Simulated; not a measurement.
# Re4Hg3, PBEsol: a self-consistent calculation at fixed positions

Program: an electronic-structure code (development build), plane waves with its own PAW datasets. The cell is a known structure type with other elements put in, at an estimated volume. It was generated, and needn't be a real material.

## Input

Lengths are in Å, energies in eV and positions fractional. Keys for the starting density, mixing and convergence are left out.

```yaml
crystal:
  lattice:
    - [0.0, 3.447377, 0.0]
    - [6.541665, -1.723689, 0.0]
    - [2.817133, 0.0, -5.528943]
  atoms:
    - { symbol: Re, position: [0.107, 0.214, 0.555] }
    - { symbol: Re, position: [0.893, 0.786, 0.445] }
    - { symbol: Hg, position: [0.0, 0.0, 0.0] }
    - { symbol: Re, position: [0.637, 0.274, 0.031] }
    - { symbol: Re, position: [0.363, 0.726, 0.969] }
    - { symbol: Hg, position: [0.253, 0.506, 0.7] }
    - { symbol: Hg, position: [0.747, 0.494, 0.3] }
kpoints:
  mp_grid: { grid: [5, 3, 3], shift: [0.0, 0.5, 0.5] }
magnetization:
  spin_polarized: false
scf:
  occupations: { method: fermi_dirac }
  lower_state_search: "off"
hamiltonian:
  pseudopotentials: { kind: paw }
  xc: pbesol
basis:
  ecutwfc: 420
```

## Result

- Free energy: -83934.8244 eV per cell, -11990.6892 eV per atom (its zero depends on the PAW datasets)
- Energy extrapolated to zero smearing: -83934.6713 eV per cell
- Valence electrons: 120
- k-points at the start of the run: 23
- Spin: not polarised

Electrons near each atom are the smooth valence density's integral over a sphere (radii in Å: Re 1.40, Hg 1.40). The spheres may overlap, only waves up to 11 Å⁻¹ are summed, and the values aren't ionic charges.

| Atom | Electrons |
|---|---|
| Re 1 | 13.72 |
| Re 2 | 13.72 |
| Hg 3 | 19.48 |
| Re 4 | 13.61 |
| Re 5 | 13.61 |
| Hg 6 | 19.45 |
| Hg 7 | 19.45 |

Long-wave Fourier components of the smooth valence density, as its integral over the cell times exp(-iG·r), in electrons:

| h k l | d, Å | Re | Im |
|---|---|---|---|
| 0 1 0 | 5.829 | -15.5 | 0.00 |
| 0 0 1 | 5.529 | 7.52 | 0.00 |
| 0 1 1 | 5.426 | 20.9 | 0.00 |
| 0 1 -1 | 3.327 | 13.7 | 0.00 |
| 1 0 0 | 3.306 | 15.2 | 0.00 |
| 1 -1 0 | 3.306 | 15.2 | 0.00 |
| 0 2 1 | 3.260 | 9.02 | 0.00 |
| 0 1 2 | 3.102 | 17.6 | 0.00 |
| 1 0 1 | 3.013 | 19.6 | 0.00 |
| 1 -1 -1 | 3.013 | 19.6 | 0.00 |
| 0 2 0 | 2.914 | 6.98 | 0.00 |
| 0 0 2 | 2.764 | 18.1 | 0.00 |
| 0 2 2 | 2.713 | -33.2 | 0.00 |
| 1 0 -1 | 2.689 | -34.9 | 0.00 |

This state isn't known to be the ground state.
